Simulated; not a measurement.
# Se4Sr4O2, r2SCAN: a self-consistent calculation at fixed positions

Program: an electronic-structure code (development build), plane waves with its own PAW datasets. The cell is a known structure type with other elements put in, at an estimated volume. It was generated, and needn't be a real material.

## Input

Lengths are in Å, energies in eV and positions fractional. Keys for the starting density, mixing and convergence are left out.

```yaml
crystal:
  lattice:
    - [0.0, 0.0, 6.001146]
    - [6.870065, 0.0, 0.0]
    - [3.435032, 6.003648, -3.000573]
  atoms:
    - { symbol: Se, position: [0.84922, 0.29914, 0.69844] }
    - { symbol: Se, position: [0.15078, 0.70086, 0.30156] }
    - { symbol: Se, position: [0.65078, 0.99758, 0.30156] }
    - { symbol: Se, position: [0.34922, 0.00242, 0.69844] }
    - { symbol: Sr, position: [0.59013, 0.58214, 0.18026] }
    - { symbol: Sr, position: [0.40987, 0.41786, 0.81974] }
    - { symbol: Sr, position: [0.90987, 0.7624, 0.81974] }
    - { symbol: Sr, position: [0.09013, 0.2376, 0.18026] }
    - { symbol: O, position: [0.25, 0.5, 0.0] }
    - { symbol: O, position: [0.75, 0.5, 0.0] }
kpoints:
  mp_grid: { grid: [4, 3, 3], shift: [0.5, 0.0, 0.0] }
magnetization:
  spin_polarized: false
scf:
  occupations: { method: fermi_dirac }
  lower_state_search: "off"
hamiltonian:
  pseudopotentials: { kind: paw }
  xc: r2scan
basis:
  ecutwfc: 500
```

## Result

- Free energy: -37281.4334 eV per cell, -3728.1433 eV per atom (its zero depends on the PAW datasets)
- Energy extrapolated to zero smearing: -37281.2507 eV per cell
- Valence electrons: 116
- k-points at the start of the run: 12
- Spin: not polarised

Electrons near each atom are the smooth valence density's integral over a sphere (radii in Å: Se 1.40, Sr 1.40, O 0.95). The spheres may overlap, only waves up to 11 Å⁻¹ are summed, and the values aren't ionic charges.

| Atom | Electrons |
|---|---|
| Se 1 | 14.85 |
| Se 2 | 14.85 |
| Se 3 | 14.85 |
| Se 4 | 14.85 |
| Sr 5 | 8.28 |
| Sr 6 | 8.28 |
| Sr 7 | 8.28 |
| Sr 8 | 8.28 |
| O 9 | 5.81 |
| O 10 | 5.81 |

Long-wave Fourier components of the smooth valence density, as its integral over the cell times exp(-iG·r), in electrons:

| h k l | d, Å | Re | Im |
|---|---|---|---|
| 0 0 1 | 6.004 | 6.53 | 0.00 |
| 0 1 0 | 5.963 | -3.88 | 0.00 |
| 0 1 1 | 5.963 | -3.88 | 0.00 |
| 1 1 1 | 3.611 | 18.8 | 0.00 |
| 1 -1 -2 | 3.611 | 18.8 | 0.00 |
| 1 1 -1 | 3.611 | -18.8 | 0.00 |
| 1 -1 0 | 3.611 | -18.8 | 0.00 |
| 0 1 2 | 3.458 | -35.8 | 0.00 |
| 0 1 -1 | 3.458 | -35.8 | 0.00 |
| 0 2 1 | 3.435 | -15.8 | 0.00 |
| 0 0 2 | 3.002 | -37.1 | 0.00 |
| 2 0 -1 | 3.001 | 53.3 | 0.00 |
| 0 2 0 | 2.982 | 8.90 | 0.00 |
| 0 2 2 | 2.982 | 8.90 | 0.00 |

This state isn't known to be the ground state.
